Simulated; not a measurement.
# Br8Zr2Rb2, r2SCAN: a self-consistent calculation at fixed positions

Program: an electronic-structure code (development build), plane waves with its own PAW datasets. The cell is a known structure type with other elements put in, at an estimated volume. It was generated, and needn't be a real material.

## Input

Lengths are in Å, energies in eV and positions fractional. Keys for the starting density, mixing and convergence are left out.

```yaml
crystal:
  lattice:
    - [6.372096, 0.0, 6.292055]
    - [0.0, 6.155619, 0.0]
    - [-3.830144, 0.0, 6.292055]
  atoms:
    - { symbol: Br, position: [0.1183, 0.9835, 0.26] }
    - { symbol: Br, position: [0.3817, 0.4835, 0.24] }
    - { symbol: Br, position: [0.8817, 0.0165, 0.74] }
    - { symbol: Br, position: [0.6183, 0.5165, 0.76] }
    - { symbol: Br, position: [0.1691, 0.2949, 0.8728] }
    - { symbol: Br, position: [0.3309, 0.7949, 0.6272] }
    - { symbol: Br, position: [0.8309, 0.7051, 0.1272] }
    - { symbol: Br, position: [0.6691, 0.2051, 0.3728] }
    - { symbol: Zr, position: [0.0, 0.0, 0.0] }
    - { symbol: Zr, position: [0.5, 0.5, 0.5] }
    - { symbol: Rb, position: [0.0, 0.5, 0.5] }
    - { symbol: Rb, position: [0.5, 0.0, 0.0] }
kpoints:
  mp_grid: { grid: [2, 3, 3], shift: [0.5, 0.5, 0.5] }
magnetization:
  spin_polarized: false
scf:
  occupations: { method: fermi_dirac }
  lower_state_search: "off"
hamiltonian:
  pseudopotentials: { kind: paw }
  xc: r2scan
basis:
  ecutwfc: 500
```

## Result

- Free energy: -37304.3406 eV per cell, -3108.6950 eV per atom (its zero depends on the PAW datasets)
- Energy extrapolated to zero smearing: -37304.2181 eV per cell
- Valence electrons: 98
- k-points at the start of the run: 6
- Spin: not polarised

Electrons near each atom are the smooth valence density's integral over a sphere (radii in Å: Br 1.40, Zr 1.40, Rb 1.40). The spheres may overlap, only waves up to 11 Å⁻¹ are summed, and the values aren't ionic charges.

| Atom | Electrons |
|---|---|
| Br 1 | 6.26 |
| Br 2 | 6.26 |
| Br 3 | 6.26 |
| Br 4 | 6.26 |
| Br 5 | 6.23 |
| Br 6 | 6.23 |
| Br 7 | 6.23 |
| Br 8 | 6.23 |
| Zr 9 | 10.31 |
| Zr 10 | 10.31 |
| Rb 11 | 7.45 |
| Rb 12 | 7.45 |

Long-wave Fourier components of the smooth valence density, as its integral over the cell times exp(-iG·r), in electrons:

| h k l | d, Å | Re | Im |
|---|---|---|---|
| 1 0 1 | 6.292 | 10.9 | 0.00 |
| 1 1 0 | 5.028 | 17.1 | 0.00 |
| 1 -1 0 | 5.028 | 17.1 | 0.00 |
| 1 0 -1 | 5.000 | 11.9 | 0.00 |
| 0 1 1 | 4.670 | 24.3 | 0.00 |
| 0 1 -1 | 4.670 | 24.3 | 0.00 |
| 1 1 1 | 4.400 | -3.31 | 0.00 |
| 1 -1 1 | 4.400 | 3.31 | 0.00 |
| 2 0 0 | 4.357 | 19.9 | 0.00 |
| 1 1 -1 | 3.881 | -16.8 | 0.00 |
| 1 -1 -1 | 3.881 | 16.8 | 0.00 |
| 0 0 2 | 3.584 | 8.67 | 0.00 |
| 2 1 0 | 3.557 | -10.9 | 0.00 |
| 2 -1 0 | 3.557 | 10.9 | 0.00 |

This state isn't known to be the ground state.
